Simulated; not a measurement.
# V2OsSc6, r2SCAN with spin-orbit coupling: a self-consistent calculation at fixed positions

Program: an electronic-structure code (development build), plane waves with its own PAW datasets. The cell is a known structure type with other elements put in, at an estimated volume. It was generated, and needn't be a real material.

## Input

Lengths are in Å, energies in eV and positions fractional. Keys for the starting density, mixing and convergence are left out.

```yaml
crystal:
  lattice:
    - [7.155703, 0.0, 0.0]
    - [-3.577851, 6.197024, 0.0]
    - [0.0, 0.0, 3.625231]
  atoms:
    - { symbol: V, position: [0.3333, 0.6667, 0.0] }
    - { symbol: V, position: [0.6667, 0.3333, 0.0] }
    - { symbol: Os, position: [0.0, 0.0, 0.5] }
    - { symbol: Sc, position: [0.6126, 0.0, 0.5] }
    - { symbol: Sc, position: [0.3874, 0.3874, 0.5] }
    - { symbol: Sc, position: [0.0, 0.6126, 0.5] }
    - { symbol: Sc, position: [0.2386, 0.0, 0.0] }
    - { symbol: Sc, position: [0.7614, 0.7614, 0.0] }
    - { symbol: Sc, position: [0.0, 0.2386, 0.0] }
kpoints:
  mp_grid: { grid: [3, 3, 5], shift: [0.0, 0.0, 0.0] }
magnetization:
  noncollinear: true
  spin_orbit: true
scf:
  occupations: { method: methfessel_paxton, width: 0.0327 }
hamiltonian:
  pseudopotentials: { kind: paw_fr }
  xc: r2scan
basis:
  ecutwfc: 500
```

## Result

- Free energy: -30041.7596 eV per cell, -3337.9733 eV per atom (its zero depends on the PAW datasets)
- Energy extrapolated to zero smearing: -30041.7593 eV per cell
- Valence electrons: 108
- k-points at the start of the run: 12
- Spin: spinor wavefunctions, with every site's spin moment under 0.01 μB

Electrons near each atom are the smooth valence density's integral over a sphere (radii in Å: V 1.40, Os 1.40, Sc 1.40). The spheres may overlap, only waves up to 11 Å⁻¹ are summed, and the values aren't ionic charges.

| Atom | Electrons |
|---|---|
| V 1 | 12.14 |
| V 2 | 12.14 |
| Os 3 | 15.57 |
| Sc 4 | 9.70 |
| Sc 5 | 9.70 |
| Sc 6 | 9.70 |
| Sc 7 | 10.05 |
| Sc 8 | 10.05 |
| Sc 9 | 10.05 |

Long-wave Fourier components of the smooth valence density, as its integral over the cell times exp(-iG·r), in electrons:

| h k l | d, Å | Re | Im |
|---|---|---|---|
| 0 1 0 | 6.197 | 8.26 | 0.00 |
| 1 0 0 | 6.197 | 8.26 | 0.00 |
| 1 -1 0 | 6.197 | 8.25 | 0.00 |
| 0 0 1 | 3.625 | 7.99 | 0.00 |
| 1 1 0 | 3.578 | 13.5 | 3.15 |
| 1 -2 0 | 3.578 | 13.5 | 3.15 |
| 2 -1 0 | 3.578 | 13.5 | -3.15 |
| 0 1 1 | 3.129 | -7.19 | 0.00 |
| 0 1 -1 | 3.129 | -7.19 | 0.00 |
| 1 0 1 | 3.129 | -7.19 | 0.00 |
| 1 0 -1 | 3.129 | -7.19 | 0.00 |
| 1 -1 1 | 3.129 | -7.20 | 0.00 |
| 1 -1 -1 | 3.129 | -7.20 | 0.00 |
| 0 2 0 | 3.099 | 3.11 | 0.00 |

A later search on this cell and these settings reached a lower state, so the state above isn't the ground state.
